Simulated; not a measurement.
# Ge4Co4Er4, PBE: a self-consistent calculation at fixed positions

Program: an electronic-structure code (development build), plane waves with its own PAW datasets. The cell is a known structure type with other elements put in, then strained and with its atoms displaced. It was generated, and needn't be a real material.

## Input

Lengths are in Å, energies in eV and positions fractional. Keys for the starting density, mixing and convergence are left out.

```yaml
crystal:
  lattice:
    - [6.550049, -0.078266, -0.033111]
    - [-0.049547, 4.190916, 0.022817]
    - [-0.034715, 0.037788, 7.003877]
  atoms:
    - { symbol: Ge, position: [0.729832, 0.290114, 0.625595] }
    - { symbol: Ge, position: [0.742581, 0.754459, 0.129895] }
    - { symbol: Ge, position: [0.239577, 0.256029, 0.885199] }
    - { symbol: Ge, position: [0.235244, 0.759388, 0.389993] }
    - { symbol: Co, position: [0.167328, 0.253683, 0.559704] }
    - { symbol: Co, position: [0.356764, 0.757813, 0.065889] }
    - { symbol: Co, position: [0.624855, 0.270012, 0.935376] }
    - { symbol: Co, position: [0.872025, 0.703731, 0.438776] }
    - { symbol: Er, position: [0.021812, 0.248194, 0.168142] }
    - { symbol: Er, position: [0.467951, 0.786958, 0.671666] }
    - { symbol: Er, position: [0.509173, 0.223045, 0.338044] }
    - { symbol: Er, position: [0.985174, 0.726884, 0.83724] }
kpoints:
  mp_grid: { grid: [3, 4, 3], shift: [0.5, 0.0, 0.0] }
magnetization:
  spin_polarized: false
scf:
  occupations: { method: fermi_dirac }
  lower_state_search: "off"
hamiltonian:
  pseudopotentials: { kind: paw }
  xc: pbe
basis:
  ecutwfc: 420
```

## Result

- Free energy: -86030.9517 eV per cell, -7169.2460 eV per atom (its zero depends on the PAW datasets)
- Energy extrapolated to zero smearing: -86029.8963 eV per cell
- Valence electrons: 212
- k-points at the start of the run: 19
- Spin: not polarised

Electrons near each atom are the smooth valence density's integral over a sphere (radii in Å: Ge 1.40, Co 1.39, Er 1.40). The spheres may overlap, only waves up to 11 Å⁻¹ are summed, and the values aren't ionic charges.

| Atom | Electrons |
|---|---|
| Ge 1 | 13.41 |
| Ge 2 | 13.35 |
| Ge 3 | 13.54 |
| Ge 4 | 13.52 |
| Co 5 | 16.84 |
| Co 6 | 16.77 |
| Co 7 | 16.77 |
| Co 8 | 16.78 |
| Er 9 | 20.35 |
| Er 10 | 20.37 |
| Er 11 | 20.34 |
| Er 12 | 20.34 |

Long-wave Fourier components of the smooth valence density, as its integral over the cell times exp(-iG·r), in electrons:

| h k l | d, Å | Re | Im |
|---|---|---|---|
| 0 0 1 | 7.003 | -0.58 | 0.06 |
| 1 0 0 | 6.548 | -2.25 | -7.30 |
| 1 0 -1 | 4.807 | 1.10 | 4.93 |
| 1 0 1 | 4.760 | 3.01 | -1.03 |
| 0 1 0 | 4.190 | -3.26 | -0.59 |
| 0 1 1 | 3.612 | -5.46 | -3.27 |
| 0 1 -1 | 3.579 | 5.27 | 3.91 |
| 1 -1 0 | 3.568 | -9.18 | -12.6 |
| 0 0 2 | 3.502 | 9.39 | 1.31 |
| 1 1 0 | 3.492 | -11.2 | -2.77 |
| 2 0 0 | 3.274 | 8.92 | -2.31 |
| 1 -1 -1 | 3.198 | -2.46 | 11.2 |
| 1 -1 1 | 3.161 | 3.91 | 4.08 |
| 1 1 1 | 3.130 | 8.50 | 0.75 |

This state isn't known to be the ground state.
